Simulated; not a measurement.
# Sr2O6Co2, r2SCAN: a self-consistent calculation at fixed positions

Program: an electronic-structure code (development build), plane waves with its own PAW datasets. The cell is a known structure type with other elements put in, at an estimated volume. It was generated, and needn't be a real material.

## Input

Lengths are in Å, energies in eV and positions fractional. Keys for the starting density, mixing and convergence are left out.

```yaml
crystal:
  lattice:
    - [0.0, 5.44891193, 0.0]
    - [5.44891193, 0.0, 0.0]
    - [2.72445647, 2.72445647, -3.85408455]
  atoms:
    - { symbol: Sr, position: [0.75, 0.25, 0.5] }
    - { symbol: Sr, position: [0.25, 0.75, 0.5] }
    - { symbol: O, position: [0.25, 0.25, 0.5] }
    - { symbol: O, position: [0.75, 0.75, 0.5] }
    - { symbol: Co, position: [0.0, 0.0, 0.0] }
    - { symbol: Co, position: [0.5, 0.5, 0.0] }
    - { symbol: O, position: [0.7451, 0.2451, 0.0] }
    - { symbol: O, position: [0.2451, 0.2549, 0.0] }
    - { symbol: O, position: [0.2549, 0.7549, 0.0] }
    - { symbol: O, position: [0.7549, 0.7451, 0.0] }
kpoints:
  mp_grid: { grid: [4, 4, 5], shift: [0.0, 0.0, 0.5] }
magnetization:
  spin_polarized: false
scf:
  occupations: { method: fermi_dirac, width: 0.0315 }
  lower_state_search: "off"
hamiltonian:
  pseudopotentials: { kind: paw }
  xc: r2scan
basis:
  ecutwfc: 500
```

## Result

- Free energy: -20787.2067 eV per cell, -2078.7207 eV per atom (its zero depends on the PAW datasets)
- Energy extrapolated to zero smearing: -20787.1710 eV per cell
- Valence electrons: 90
- k-points at the start of the run: 27
- Spin: not polarised

Electrons near each atom are the smooth valence density's integral over a sphere (radii in Å: Sr 1.40, O 0.95, Co 1.39). The spheres may overlap, only waves up to 11 Å⁻¹ are summed, and the values aren't ionic charges.

| Atom | Electrons |
|---|---|
| Sr 1 | 7.98 |
| Sr 2 | 7.98 |
| O 3 | 5.66 |
| O 4 | 5.66 |
| Co 5 | 17.54 |
| Co 6 | 17.54 |
| O 7 | 5.66 |
| O 8 | 5.66 |
| O 9 | 5.66 |
| O 10 | 5.66 |

Long-wave Fourier components of the smooth valence density, as the integral over the cell of the density times exp(-iG·r), in electrons:

| h k l | d, Å | Re | Im |
|---|---|---|---|
| 0 0 1 | 3.854 | 25.6 | 0.00 |
| 1 1 1 | 3.853 | 25.6 | 0.00 |
| 1 -1 0 | 3.853 | 25.6 | 0.00 |
| 1 1 0 | 2.725 | 23.2 | 0.00 |
| 1 1 2 | 2.725 | 23.2 | 0.00 |
| 1 -1 1 | 2.725 | 23.2 | 0.00 |
| 1 -1 -1 | 2.725 | 23.2 | 0.00 |
| 0 2 1 | 2.724 | 23.2 | 0.00 |
| 2 0 1 | 2.724 | 23.2 | 0.00 |
| 1 -2 0 | 2.324 | -0.90 | 0.00 |
| 2 -1 0 | 2.324 | 0.90 | 0.00 |
| 1 2 1 | 2.324 | 0.90 | 0.00 |
| 1 2 2 | 2.324 | 0.90 | 0.00 |
| 1 -2 -1 | 2.324 | -0.90 | 0.00 |

This state isn't known to be the ground state. Spin polarisation was switched off, and a magnetic state may lie much lower.
